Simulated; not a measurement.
# Rh6LaSn4, a composed functional +U: a self-consistent calculation at fixed positions

Program: an electronic-structure code (development build), plane waves with its own PAW datasets. The cell is a known structure type with other elements put in, at an estimated volume. It was generated, and needn't be a real material.

## Input

Lengths are in Å, energies in eV and positions fractional. Keys for the starting density, mixing and convergence are left out.

```yaml
crystal:
  lattice:
    - [7.503418, 0.0, 0.0]
    - [-3.751709, 6.498152, 0.0]
    - [0.0, 0.0, 3.912697]
  atoms:
    - { symbol: Rh, position: [0.535, 0.465, 0.0] }
    - { symbol: Rh, position: [0.93, 0.465, 0.0] }
    - { symbol: Rh, position: [0.535, 0.07, 0.0] }
    - { symbol: La, position: [0.0, 0.0, 0.0] }
    - { symbol: Sn, position: [0.812, 0.188, 0.5] }
    - { symbol: Sn, position: [0.376, 0.188, 0.5] }
    - { symbol: Sn, position: [0.812, 0.624, 0.5] }
    - { symbol: Sn, position: [0.3333, 0.6667, 0.0] }
    - { symbol: Rh, position: [0.2002, 0.7998, 0.5] }
    - { symbol: Rh, position: [0.5996, 0.7998, 0.5] }
    - { symbol: Rh, position: [0.2002, 0.4004, 0.5] }
kpoints:
  mp_grid: { grid: [3, 3, 5], shift: [0.0, 0.0, 0.0] }
magnetization:
  spin_polarized: false
scf:
  occupations: { method: fermi_dirac }
  lower_state_search: "off"
hamiltonian:
  pseudopotentials: { kind: paw }
  xc: { exchange: r2scan, correlation: pbe }
  hubbard:
    projectors: all-electron-ortho-atomic
    sites: [{ species: Rh, l: d, u_eff: 3.1 }]
basis:
  ecutwfc: 500
```

## Result

- Free energy: -68900.5293 eV per cell, -6263.6845 eV per atom (its zero depends on the PAW datasets)
- Energy extrapolated to zero smearing: -68900.4453 eV per cell
- Valence electrons: 169
- k-points at the start of the run: 12
- Spin: not polarised

Electrons near each atom are the smooth valence density's integral over a sphere (radii in Å: Rh 1.40, La 1.40, Sn 1.40). The spheres may overlap, only waves up to 11 Å⁻¹ are summed, and the values aren't ionic charges.

| Atom | Electrons |
|---|---|
| Rh 1 | 16.49 |
| Rh 2 | 16.49 |
| Rh 3 | 16.49 |
| La 4 | 8.26 |
| Sn 5 | 12.61 |
| Sn 6 | 12.61 |
| Sn 7 | 12.61 |
| Sn 8 | 12.68 |
| Rh 9 | 16.57 |
| Rh 10 | 16.57 |
| Rh 11 | 16.57 |

Eigenvalues of the Hubbard occupation matrices (for one spin):

- Rh 1 4d: 0.79 0.83 0.88 0.88 0.93
- Rh 2 4d: 0.79 0.83 0.88 0.88 0.93
- Rh 3 4d: 0.79 0.83 0.88 0.88 0.93
- Rh 9 4d: 0.82 0.84 0.84 0.90 0.92
- Rh 10 4d: 0.82 0.84 0.84 0.90 0.92
- Rh 11 4d: 0.82 0.84 0.84 0.90 0.92

Long-wave Fourier components of the smooth valence density, as its integral over the cell times exp(-iG·r), in electrons:

| h k l | d, Å | Re | Im |
|---|---|---|---|
| 1 0 0 | 6.498 | -16.0 | -3.55 |
| 0 1 0 | 6.498 | -16.0 | 3.55 |
| 1 -1 0 | 6.498 | -16.0 | 3.54 |
| 0 0 1 | 3.913 | -14.0 | 0.00 |
| 1 1 0 | 3.752 | -8.16 | 0.00 |
| 2 -1 0 | 3.752 | -8.16 | 0.01 |
| 1 -2 0 | 3.752 | -8.16 | 0.01 |
| 1 0 1 | 3.352 | -10.3 | 7.75 |
| 1 0 -1 | 3.352 | -10.3 | 7.75 |
| 0 1 1 | 3.352 | -10.3 | -7.75 |
| 0 1 -1 | 3.352 | -10.3 | -7.75 |
| 1 -1 1 | 3.352 | -10.3 | -7.75 |
| 1 -1 -1 | 3.352 | -10.3 | -7.75 |
| 2 0 0 | 3.249 | 0.99 | 2.95 |

This state isn't known to be the ground state.
